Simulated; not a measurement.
# Co6MgP4, a composed functional: a self-consistent calculation at fixed positions

Program: an electronic-structure code (development build), plane waves with its own PAW datasets. The cell is disordered. It was generated, and needn't be a real material.

## Input

Lengths are in Å, energies in eV and positions fractional. Keys for the starting density, mixing and convergence are left out.

```yaml
crystal:
  lattice:
    - [4.772867, 0.102814, -0.68236]
    - [0.210459, 5.518764, -0.425325]
    - [-0.569738, -0.205669, 5.580862]
  atoms:
    - { symbol: Co, position: [0.896482, 0.899355, 0.175052] }
    - { symbol: Co, position: [0.699764, 0.775367, 0.503279] }
    - { symbol: Co, position: [0.33378, 0.040197, 0.071053] }
    - { symbol: Co, position: [0.463062, 0.309709, 0.760556] }
    - { symbol: Co, position: [0.211669, 0.946822, 0.584048] }
    - { symbol: Co, position: [0.442679, 0.517847, 0.16155] }
    - { symbol: Mg, position: [0.922045, 0.448633, 0.053871] }
    - { symbol: P, position: [0.79282, 0.266462, 0.384118] }
    - { symbol: P, position: [0.544263, 0.722852, 0.854577] }
    - { symbol: P, position: [0.119643, 0.539041, 0.512588] }
    - { symbol: P, position: [0.877181, 0.064489, 0.813613] }
kpoints:
  mp_grid: { grid: [4, 4, 4], shift: [0.0, 0.0, 0.5] }
magnetization:
  spin_polarized: false
scf:
  occupations: { method: gaussian, width: 0.0107 }
  lower_state_search: "off"
hamiltonian:
  pseudopotentials: { kind: paw }
  xc: { exchange: slater, correlation: lyp }
basis:
  ecutwfc: 420
```

## Result

- Free energy: -34940.2453 eV per cell, -3176.3859 eV per atom (its zero depends on the PAW datasets)
- Energy extrapolated to zero smearing: -34940.2446 eV per cell
- Valence electrons: 132
- k-points at the start of the run: 32
- Spin: not polarised

Electrons near each atom are the smooth valence density's integral over a sphere (radii in Å: Co 1.39, Mg 1.40, P 1.39). The spheres may overlap, only waves up to 11 Å⁻¹ are summed, and the values aren't ionic charges.

| Atom | Electrons |
|---|---|
| Co 1 | 17.05 |
| Co 2 | 17.00 |
| Co 3 | 16.69 |
| Co 4 | 16.98 |
| Co 5 | 17.03 |
| Co 6 | 16.85 |
| Mg 7 | 9.68 |
| P 8 | 4.72 |
| P 9 | 5.00 |
| P 10 | 4.85 |
| P 11 | 4.94 |

Long-wave Fourier components of the smooth valence density, as its integral over the cell times exp(-iG·r), in electrons:

| h k l | d, Å | Re | Im |
|---|---|---|---|
| 0 1 0 | 5.496 | 13.9 | 9.53 |
| 0 0 1 | 5.418 | 6.92 | -8.80 |
| 1 0 0 | 4.675 | -15.2 | -4.78 |
| 0 1 -1 | 4.074 | -21.6 | -19.3 |
| 1 0 -1 | 4.043 | -13.4 | 3.93 |
| 0 1 1 | 3.674 | 6.15 | -15.2 |
| 1 1 0 | 3.639 | 1.12 | 0.70 |
| 1 -1 0 | 3.488 | 30.5 | -20.6 |
| 1 1 -1 | 3.450 | 1.59 | 7.26 |
| 1 0 1 | 3.187 | 4.74 | -16.3 |
| 1 -1 -1 | 3.092 | -17.6 | 3.87 |
| 1 -1 1 | 2.795 | 8.72 | -11.8 |
| 0 2 0 | 2.748 | 20.0 | 24.8 |
| 1 1 1 | 2.720 | 3.16 | 1.50 |

This state isn't known to be the ground state.
